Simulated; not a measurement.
# BiBa2Sb2, r2SCAN: a self-consistent calculation at fixed positions

Program: an electronic-structure code (development build), plane waves with its own PAW datasets. The cell is strained, with displaced atoms. It was generated, and needn't be a real material.

## Input

Lengths are in Å, energies in eV and positions fractional. Keys for the starting density, mixing and convergence are left out.

```yaml
crystal:
  lattice:
    - [-2.405783, 3.900828, 4.947873]
    - [4.78829, -0.075975, 0.047707]
    - [2.284166, 3.909731, -5.013785]
  atoms:
    - { symbol: Bi, position: [0.001435, 0.985769, 0.99808] }
    - { symbol: Ba, position: [0.73862, 0.259797, 0.282383] }
    - { symbol: Ba, position: [0.27609, 0.791651, 0.715626] }
    - { symbol: Sb, position: [0.699611, 0.512761, 0.644207] }
    - { symbol: Sb, position: [0.301795, 0.49871, 0.303977] }
kpoints:
  mp_grid: { grid: [3, 4, 3], shift: [0.5, 0.5, 0.0] }
magnetization:
  spin_polarized: false
scf:
  occupations: { method: fermi_dirac, width: 0.0257 }
  lower_state_search: "off"
hamiltonian:
  pseudopotentials: { kind: paw }
  xc: r2scan
basis:
  ecutwfc: 500
```

## Result

- Free energy: -37342.8236 eV per cell, -7468.5647 eV per atom (its zero depends on the PAW datasets)
- Energy extrapolated to zero smearing: -37342.8190 eV per cell
- Valence electrons: 65
- k-points at the start of the run: 18
- Spin: not polarised

Electrons near each atom are the smooth valence density's integral over a sphere (radii in Å: Bi 1.40, Ba 1.40, Sb 1.40). The spheres may overlap, only waves up to 11 Å⁻¹ are summed, and the values aren't ionic charges.

| Atom | Electrons |
|---|---|
| Bi 1 | 12.81 |
| Ba 2 | 7.38 |
| Ba 3 | 7.35 |
| Sb 4 | 13.16 |
| Sb 5 | 13.13 |

Long-wave Fourier components of the smooth valence density, as its integral over the cell times exp(-iG·r), in electrons:

| h k l | d, Å | Re | Im |
|---|---|---|---|
| 0 0 1 | 6.205 | -2.81 | -1.90 |
| 1 0 0 | 6.107 | 2.73 | 0.04 |
| 1 0 -1 | 5.003 | 23.1 | -3.60 |
| 0 1 0 | 4.350 | -10.9 | 1.59 |
| 1 -1 -1 | 4.285 | -9.13 | 2.04 |
| 1 -1 0 | 4.138 | 7.77 | -2.02 |
| 0 1 1 | 4.025 | 9.74 | 3.90 |
| 1 0 1 | 3.903 | 5.53 | -2.72 |
| 0 1 -1 | 3.229 | 25.3 | -2.49 |
| 2 -1 -1 | 3.150 | 18.4 | -1.02 |
| 1 1 0 | 3.148 | 20.4 | -1.02 |
| 1 -1 -2 | 3.124 | 25.2 | -3.52 |
| 0 0 2 | 3.103 | -7.78 | -3.05 |
| 1 0 -2 | 3.086 | 0.88 | 3.16 |

This state isn't known to be the ground state.
